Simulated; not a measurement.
# Lu4Ru4B8, r2SCAN: a self-consistent calculation at fixed positions

Program: an electronic-structure code (development build), plane waves with its own PAW datasets. The cell is strained, with displaced atoms. It was generated, and needn't be a real material.

## Input

Lengths are in Å, energies in eV and positions fractional. Keys for the starting density, mixing and convergence are left out.

```yaml
crystal:
  lattice:
    - [5.67996, -0.010255, -0.053481]
    - [-0.009231, 5.139413, 0.012716]
    - [-0.057854, 0.015282, 6.199427]
  atoms:
    - { symbol: Lu, position: [0.994761, 0.259191, 0.15189] }
    - { symbol: Lu, position: [0.499143, 0.761339, 0.656891] }
    - { symbol: Lu, position: [0.509789, 0.255825, 0.34828] }
    - { symbol: Lu, position: [0.996511, 0.739699, 0.841055] }
    - { symbol: Ru, position: [0.178876, 0.252814, 0.67898] }
    - { symbol: Ru, position: [0.304096, 0.742408, 0.18501] }
    - { symbol: Ru, position: [0.686113, 0.246853, 0.802294] }
    - { symbol: Ru, position: [0.837671, 0.74611, 0.327029] }
    - { symbol: B, position: [0.341654, 0.085451, 0.952268] }
    - { symbol: B, position: [0.15111, 0.92496, 0.466208] }
    - { symbol: B, position: [0.87284, 0.416551, 0.537056] }
    - { symbol: B, position: [0.637984, 0.586465, 0.028155] }
    - { symbol: B, position: [0.627884, 0.937611, 0.042163] }
    - { symbol: B, position: [0.861069, 0.092687, 0.549811] }
    - { symbol: B, position: [0.132737, 0.616599, 0.486623] }
    - { symbol: B, position: [0.380205, 0.41345, 0.9703] }
kpoints:
  mp_grid: { grid: [3, 4, 3], shift: [0.0, 0.5, 0.0] }
magnetization:
  spin_polarized: false
scf:
  occupations: { method: fermi_dirac }
  lower_state_search: "off"
hamiltonian:
  pseudopotentials: { kind: paw }
  xc: r2scan
basis:
  ecutwfc: 500
```

## Result

- Free energy: -83799.8985 eV per cell, -5237.4937 eV per atom (its zero depends on the PAW datasets)
- Energy extrapolated to zero smearing: -83799.7685 eV per cell
- Valence electrons: 188
- k-points at the start of the run: 18
- Spin: not polarised

Electrons near each atom are the smooth valence density's integral over a sphere (radii in Å: Lu 1.40, Ru 1.40, B 1.15). The spheres may overlap, only waves up to 11 Å⁻¹ are summed, and the values aren't ionic charges.

| Atom | Electrons |
|---|---|
| Lu 1 | 23.20 |
| Lu 2 | 23.27 |
| Lu 3 | 23.22 |
| Lu 4 | 23.27 |
| Ru 5 | 15.83 |
| Ru 6 | 15.61 |
| Ru 7 | 15.78 |
| Ru 8 | 15.72 |
| B 9 | 3.30 |
| B 10 | 3.49 |
| B 11 | 3.54 |
| B 12 | 3.24 |
| B 13 | 3.14 |
| B 14 | 3.48 |
| B 15 | 3.61 |
| B 16 | 3.36 |

Long-wave Fourier components of the smooth valence density, as its integral over the cell times exp(-iG·r), in electrons:

| h k l | d, Å | Re | Im |
|---|---|---|---|
| 0 0 1 | 6.199 | -2.81 | 2.35 |
| 1 0 0 | 5.679 | 3.18 | 1.18 |
| 0 1 0 | 5.139 | -2.40 | -0.15 |
| 1 0 -1 | 4.227 | 27.4 | 0.32 |
| 1 0 1 | 4.149 | 26.0 | -2.11 |
| 0 1 1 | 3.966 | -22.0 | 2.19 |
| 0 1 -1 | 3.947 | 18.5 | -2.46 |
| 1 -1 0 | 3.817 | -6.36 | -1.86 |
| 1 1 0 | 3.804 | 0.02 | 1.89 |
| 1 -1 -1 | 3.274 | -8.34 | 1.92 |
| 1 1 -1 | 3.255 | 7.59 | 2.60 |
| 1 1 1 | 3.229 | 10.8 | -5.45 |
| 1 -1 1 | 3.227 | -11.9 | 2.31 |
| 0 0 2 | 3.099 | -41.7 | -1.51 |

This state isn't known to be the ground state.
